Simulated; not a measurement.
# DyRu3B2, r2SCAN: a self-consistent calculation at fixed positions

Program: an electronic-structure code (development build), plane waves with its own PAW datasets. The cell is disordered. It was generated, and needn't be a real material.

## Input

Lengths are in Å, energies in eV and positions fractional. Keys for the starting density, mixing and convergence are left out.

```yaml
crystal:
  lattice:
    - [4.460431, -1.344482, 0.067348]
    - [0.232081, 4.390938, 0.532325]
    - [0.428212, -1.06079, 4.320075]
  atoms:
    - { symbol: Dy, position: [0.915543, 0.121148, 0.138175] }
    - { symbol: Ru, position: [0.320103, 0.015656, 0.490147] }
    - { symbol: Ru, position: [0.421815, 0.616685, 0.04663] }
    - { symbol: Ru, position: [0.975995, 0.517516, 0.681008] }
    - { symbol: B, position: [0.760104, 0.607197, 0.322551] }
    - { symbol: B, position: [0.460604, 0.131408, 0.936395] }
kpoints:
  mp_grid: { grid: [4, 4, 4], shift: [0.5, 0.5, 0.0] }
magnetization:
  spin_polarized: false
scf:
  occupations: { method: fermi_dirac }
  lower_state_search: standard
hamiltonian:
  pseudopotentials: { kind: paw }
  xc: r2scan
basis:
  ecutwfc: 500
```

## Result

- Free energy: -28595.5657 eV per cell, -4765.9276 eV per atom (its zero depends on the PAW datasets)
- Energy extrapolated to zero smearing: -28595.3851 eV per cell
- Valence electrons: 74
- k-points at the start of the run: 32
- Spin: not polarised

Electrons near each atom are the smooth valence density's integral over a sphere (radii in Å: Dy 1.40, Ru 1.40, B 1.15). The spheres may overlap, only waves up to 11 Å⁻¹ are summed, and the values aren't ionic charges.

| Atom | Electrons |
|---|---|
| Dy 1 | 18.26 |
| Ru 2 | 15.15 |
| Ru 3 | 15.27 |
| Ru 4 | 15.15 |
| B 5 | 2.67 |
| B 6 | 2.79 |

Long-wave Fourier components of the smooth valence density, as the integral over the cell of the density times exp(-iG·r), in electrons:

| h k l | d, Å | Re | Im |
|---|---|---|---|
| 1 0 0 | 4.476 | 7.70 | -5.83 |
| 0 0 1 | 4.388 | 5.34 | -6.05 |
| 0 1 0 | 4.293 | 1.89 | -2.54 |
| 1 -1 0 | 3.506 | -6.49 | 7.80 |
| 1 0 1 | 3.404 | 0.55 | 10.5 |
| 0 1 -1 | 3.193 | -0.67 | 13.2 |
| 1 -1 1 | 3.020 | 24.9 | 13.3 |
| 0 1 1 | 2.958 | -9.73 | -13.0 |
| 1 0 -1 | 2.919 | -5.15 | 4.45 |
| 1 1 0 | 2.807 | 4.85 | -13.3 |
| 1 -1 -1 | 2.524 | -1.39 | 32.7 |
| 1 1 1 | 2.415 | 17.1 | -12.3 |
| 1 1 -1 | 2.317 | 22.4 | 19.4 |
| 2 0 0 | 2.238 | 10.7 | 21.9 |

This state isn't known to be the ground state. Spin polarisation was switched off, and a magnetic state may lie much lower.
